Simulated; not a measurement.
# Ge2Ag2La2, r2SCAN: a self-consistent calculation at fixed positions

Program: an electronic-structure code (development build), plane waves with its own PAW datasets. The cell is a known structure type with other elements put in, at an estimated volume, with no exact symmetry. It was generated, and needn't be a real material.

## Input

Lengths are in Å, energies in eV and positions fractional. Keys for the starting density, mixing and convergence are left out.

```yaml
crystal:
  lattice:
    - [2.28486451, 3.96809188, 0.00044524]
    - [-2.28014682, 3.96536821, 0.0018312]
    - [-0.00240005, 0.00227744, 7.94048235]
  atoms:
    - { symbol: Ge, position: [0.34108, 0.371945, 0.462892] }
    - { symbol: Ge, position: [0.68031, 0.627638, 0.93041] }
    - { symbol: Ag, position: [0.343856, 0.337552, 0.988518] }
    - { symbol: Ag, position: [0.708124, 0.650476, 0.522866] }
    - { symbol: La, position: [0.986373, 0.998262, 0.234317] }
    - { symbol: La, position: [0.924673, 0.996799, 0.751512] }
kpoints:
  mp_grid: { grid: [5, 5, 3], shift: [0.0, 0.5, 0.0] }
magnetization:
  spin_polarized: false
scf:
  occupations: { method: fermi_dirac, width: 0.089 }
  lower_state_search: "off"
hamiltonian:
  pseudopotentials: { kind: paw }
  xc: r2scan
basis:
  ecutwfc: 500
```

## Result

- Free energy: -36346.4722 eV per cell, -6057.7454 eV per atom (its zero depends on the PAW datasets)
- Energy extrapolated to zero smearing: -36346.4647 eV per cell
- Valence electrons: 88
- k-points at the start of the run: 38
- Spin: not polarised

Electrons near each atom are the smooth valence density's integral over a sphere (radii in Å: Ge 1.40, Ag 1.40, La 1.40). The spheres may overlap, only waves up to 11 Å⁻¹ are summed, and the values aren't ionic charges.

| Atom | Electrons |
|---|---|
| Ge 1 | 12.99 |
| Ge 2 | 13.10 |
| Ag 3 | 18.24 |
| Ag 4 | 18.22 |
| La 5 | 8.13 |
| La 6 | 8.26 |

Long-wave Fourier components of the smooth valence density, as the integral over the cell of the density times exp(-iG·r), in electrons:

| h k l | d, Å | Re | Im |
|---|---|---|---|
| 0 0 1 | 7.941 | 0.22 | 6.45 |
| 0 0 2 | 3.970 | 34.6 | 10.6 |
| 1 1 0 | 3.967 | -11.2 | 5.82 |
| 1 0 0 | 3.959 | -12.0 | 5.95 |
| 0 1 0 | 3.955 | -20.4 | -0.47 |
| 1 1 1 | 3.549 | 7.82 | 1.23 |
| 1 1 -1 | 3.548 | -2.96 | 7.81 |
| 1 0 -1 | 3.543 | 7.11 | -5.47 |
| 1 0 1 | 3.542 | -11.4 | -9.67 |
| 0 1 1 | 3.541 | -4.04 | -11.9 |
| 0 1 -1 | 3.539 | 7.71 | -5.79 |
| 1 1 2 | 2.807 | -24.4 | -0.34 |
| 1 1 -2 | 2.805 | -21.2 | 5.12 |
| 1 0 -2 | 2.804 | -24.9 | 3.83 |

This state isn't known to be the ground state.
